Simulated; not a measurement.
# Ir2Y2, LDA: a self-consistent calculation at fixed positions

Program: an electronic-structure code (development build), plane waves with its own PAW datasets. The cell is strained, with displaced atoms. It was generated, and needn't be a real material.

## Input

Lengths are in Å, energies in eV and positions fractional. Keys for the starting density, mixing and convergence are left out.

```yaml
crystal:
  lattice:
    - [3.482096, -0.091812, -3.480893]
    - [-0.086035, 3.323947, 0.005776]
    - [3.449625, -0.080259, 3.448423]
  atoms:
    - { symbol: Ir, position: [0.98708, 0.978804, 0.010706], spin: 1, spin_axis: [1.0, 0.0, 0.0] }
    - { symbol: Ir, position: [0.49428, 0.996337, 0.48619], spin: 1, spin_axis: [1.0, 0.0, 0.0] }
    - { symbol: "Y", position: [0.987116, 0.495002, 0.497052] }
    - { symbol: "Y", position: [0.518698, 0.520125, 0.991464] }
kpoints:
  mp_grid: { grid: [4, 5, 4], shift: [0.5, 0.0, 0.5] }
magnetization:
  noncollinear: true
  spin_orbit: false
  spin_spiral: { q: [0.142857, 0.0, 0.0] }
scf:
  occupations: { method: fermi_dirac, width: 0.0362 }
hamiltonian:
  pseudopotentials: { kind: paw }
  xc: lda
basis:
  ecutwfc: 420
```

## Result

- Free energy: -30820.8834 eV per cell, -7705.2209 eV per atom (its zero depends on the PAW datasets)
- Energy extrapolated to zero smearing: -30820.8820 eV per cell
- Valence electrons: 56
- k-points at the start of the run: 40
- Spin: spinor wavefunctions, with every site's spin moment under 0.01 μB

Electrons near each atom are the smooth valence density's integral over a sphere (radii in Å: Ir 1.40, Y 1.40). The spheres may overlap, only waves up to 11 Å⁻¹ are summed, and the values aren't ionic charges.

| Atom | Electrons |
|---|---|
| Ir 1 | 15.96 |
| Ir 2 | 15.94 |
| Y 3 | 9.08 |
| Y 4 | 9.10 |

Long-wave Fourier components of the smooth valence density, as its integral over the cell times exp(-iG·r), in electrons:

| h k l | d, Å | Re | Im |
|---|---|---|---|
| 1 0 0 | 4.921 | -0.01 | 2.24 |
| 0 0 1 | 4.876 | 0.01 | -1.86 |
| 1 0 -1 | 3.465 | 10.4 | 1.79 |
| 1 0 1 | 3.462 | 10.4 | 1.35 |
| 0 1 0 | 3.321 | 10.0 | 2.30 |
| 1 -1 0 | 2.803 | 0.01 | -0.79 |
| 0 1 -1 | 2.788 | -0.09 | 3.36 |
| 1 1 0 | 2.705 | -0.30 | -0.24 |
| 0 1 1 | 2.703 | 0.04 | 0.21 |
| 2 0 0 | 2.460 | 23.6 | 1.57 |
| 1 -1 1 | 2.460 | 23.8 | 0.37 |
| 0 0 2 | 2.438 | 23.3 | 0.87 |
| 1 -1 -1 | 2.401 | 23.0 | -0.50 |
| 1 1 -1 | 2.394 | 22.4 | 1.14 |

This state isn't known to be the ground state.
